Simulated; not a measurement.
# Si2O6V2, LDA +U: a self-consistent calculation at fixed positions

Program: an electronic-structure code (development build), plane waves with its own PAW datasets. The cell is a known structure type with other elements put in, then strained and with its atoms displaced. It was generated, and needn't be a real material.

## Input

Lengths are in Å, energies in eV and positions fractional. Keys for the starting density, mixing and convergence are left out.

```yaml
crystal:
  lattice:
    - [2.356187, 3.916663, -0.05349]
    - [-2.642914, 4.082205, -0.096182]
    - [0.140138, -2.756488, 4.914356]
  atoms:
    - { symbol: Si, position: [0.245597, 0.257296, 0.749734], spin: 0.0 }
    - { symbol: Si, position: [0.756397, 0.74805, 0.245976], spin: 0.0 }
    - { symbol: O, position: [0.950951, 0.240776, 0.748233], spin: 0.0 }
    - { symbol: O, position: [0.549024, 0.947772, 0.746702], spin: 0.0 }
    - { symbol: O, position: [0.249757, 0.556039, 0.750622], spin: 0.0 }
    - { symbol: O, position: [0.053691, 0.740669, 0.246162], spin: 0.0 }
    - { symbol: O, position: [0.4544, 0.044157, 0.249466], spin: 0.0 }
    - { symbol: O, position: [0.749999, 0.453715, 0.25788], spin: 0.0 }
    - { symbol: V, position: [0.001988, 0.002398, 0.002742], spin: 2.0 }
    - { symbol: V, position: [0.499871, 0.498208, 0.50091], spin: 2.0 }
kpoints:
  mp_grid: { grid: [5, 4, 4], shift: [0.5, 0.5, 0.5] }
magnetization:
  spin_polarized: true
scf:
  occupations: { method: fermi_dirac, width: 0.016 }
  lower_state_search: full
hamiltonian:
  pseudopotentials: { kind: paw }
  xc: lda
  hubbard:
    projectors: all-electron-ortho-atomic
    sites: [{ species: V, l: d, u_eff: 3.83 }]
    double_counting: amf
basis:
  ecutwfc: 420
```

## Result

- Free energy: -10274.3772 eV per cell, -1027.4377 eV per atom (its zero depends on the PAW datasets)
- Energy extrapolated to zero smearing: -10274.3772 eV per cell
- Valence electrons: 70
- k-points at the start of the run: 40
- Spin: collinear
- Total spin moment of the cell: about 0.0 μB

Electrons near each atom are the smooth valence density's integral over a sphere (radii in Å: Si 1.40, O 0.95, V 1.40). The spheres may overlap, only waves up to 11 Å⁻¹ are summed, and the values aren't ionic charges. The spin moments are the program's own, from other spheres that don't overlap.

| Atom | Electrons | Spin moment, μB |
|---|---|---|
| Si 1 | 8.85 | 0.00 |
| Si 2 | 9.23 | 0.00 |
| O 3 | 6.05 | 0.00 |
| O 4 | 5.93 | 0.00 |
| O 5 | 5.98 | 0.00 |
| O 6 | 6.08 | 0.00 |
| O 7 | 5.97 | 0.00 |
| O 8 | 5.97 | 0.00 |
| V 9 | 12.60 | 0.67 |
| V 10 | 12.63 | -0.67 |

Long-wave Fourier components of the smooth valence density, as its integral over the cell times exp(-iG·r), in electrons:

| h k l | d, Å | Re | Im |
|---|---|---|---|
| 0 0 1 | 4.862 | -0.23 | -0.13 |
| 0 1 0 | 4.145 | -0.05 | 0.31 |
| 1 0 0 | 3.947 | 0.07 | -0.15 |
| 1 1 -1 | 3.885 | -0.10 | -0.56 |
| 0 1 -1 | 3.804 | 12.3 | -0.12 |
| 1 0 -1 | 3.587 | 12.1 | -0.28 |
| 1 1 0 | 3.448 | 12.0 | -0.18 |
| 0 1 1 | 2.754 | 20.9 | 0.47 |
| 1 1 -2 | 2.742 | 20.0 | -0.01 |
| 1 0 1 | 2.719 | 20.6 | -0.50 |
| 1 -1 0 | 2.495 | 3.92 | 0.28 |
| 0 1 -2 | 2.464 | -0.26 | 0.12 |
| 0 0 2 | 2.431 | -10.1 | -0.41 |
| 1 2 -1 | 2.417 | 4.13 | -0.09 |

This state isn't known to be the ground state.
